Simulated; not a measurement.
# Hf2O3F, PBE: a self-consistent calculation at fixed positions

Program: an electronic-structure code (development build), plane waves with its own PAW datasets. The cell is a crystal's, with a point defect. It was generated, and needn't be a real material.

## Input

Lengths are in Å, energies in eV and positions fractional. Keys for the starting density, mixing and convergence are left out.

```yaml
crystal:
  lattice:
    - [-5.169135, 2.596457, 2.606554]
    - [2.586556, 0.003115, 2.607416]
    - [2.586418, 2.596904, 0.003253]
  atoms:
    - { symbol: Hf, position: [0.988747, 0.991627, 0.999592] }
    - { symbol: Hf, position: [0.504622, 0.504087, 0.511501] }
    - { symbol: O, position: [0.135461, 0.369924, 0.381268] }
    - { symbol: F, position: [0.637289, 0.847008, 0.862945] }
    - { symbol: O, position: [0.378504, 0.122545, 0.15776] }
    - { symbol: O, position: [0.86387, 0.623968, 0.616878] }
kpoints:
  mp_grid: { grid: [3, 6, 6], shift: [0.0, 0.5, 0.0] }
magnetization:
  spin_polarized: false
scf:
  occupations: { method: fermi_dirac }
  lower_state_search: "off"
hamiltonian:
  pseudopotentials: { kind: paw }
  xc: pbe
basis:
  ecutwfc: 420
```

## Result

- Free energy: -33960.8142 eV per cell, -5660.1357 eV per atom (its zero depends on the PAW datasets)
- Energy extrapolated to zero smearing: -33960.7415 eV per cell
- Valence electrons: 77
- k-points at the start of the run: 54
- Spin: not polarised

Electrons near each atom are the smooth valence density's integral over a sphere (radii in Å: Hf 1.40, O 0.95, F 0.96). The spheres may overlap, only waves up to 11 Å⁻¹ are summed, and the values aren't ionic charges.

| Atom | Electrons |
|---|---|
| Hf 1 | 23.95 |
| Hf 2 | 24.09 |
| O 3 | 5.73 |
| F 4 | 6.84 |
| O 5 | 5.73 |
| O 6 | 5.79 |

Long-wave Fourier components of the smooth valence density, as its integral over the cell times exp(-iG·r), in electrons:

| h k l | d, Å | Re | Im |
|---|---|---|---|
| 1 0 0 | 5.995 | -0.94 | 3.33 |
| 0 1 0 | 3.139 | -0.08 | 2.54 |
| 0 0 1 | 3.130 | -0.75 | 1.56 |
| 1 -1 -1 | 3.123 | 1.91 | -1.10 |
| 0 1 1 | 3.001 | 32.6 | 0.03 |
| 2 0 0 | 2.998 | 32.6 | 0.59 |
| 1 -1 0 | 2.996 | 36.6 | 0.95 |
| 1 0 -1 | 2.996 | 36.5 | 2.82 |
| 1 1 0 | 2.606 | 14.0 | 0.44 |
| 1 0 1 | 2.596 | 14.1 | 0.44 |
| 2 -1 -1 | 2.586 | 14.5 | 3.53 |
| 1 1 1 | 2.389 | 1.15 | 3.19 |
| 2 0 -1 | 2.381 | -1.44 | 1.55 |
| 2 -1 0 | 2.377 | -0.71 | 2.45 |

This state isn't known to be the ground state.
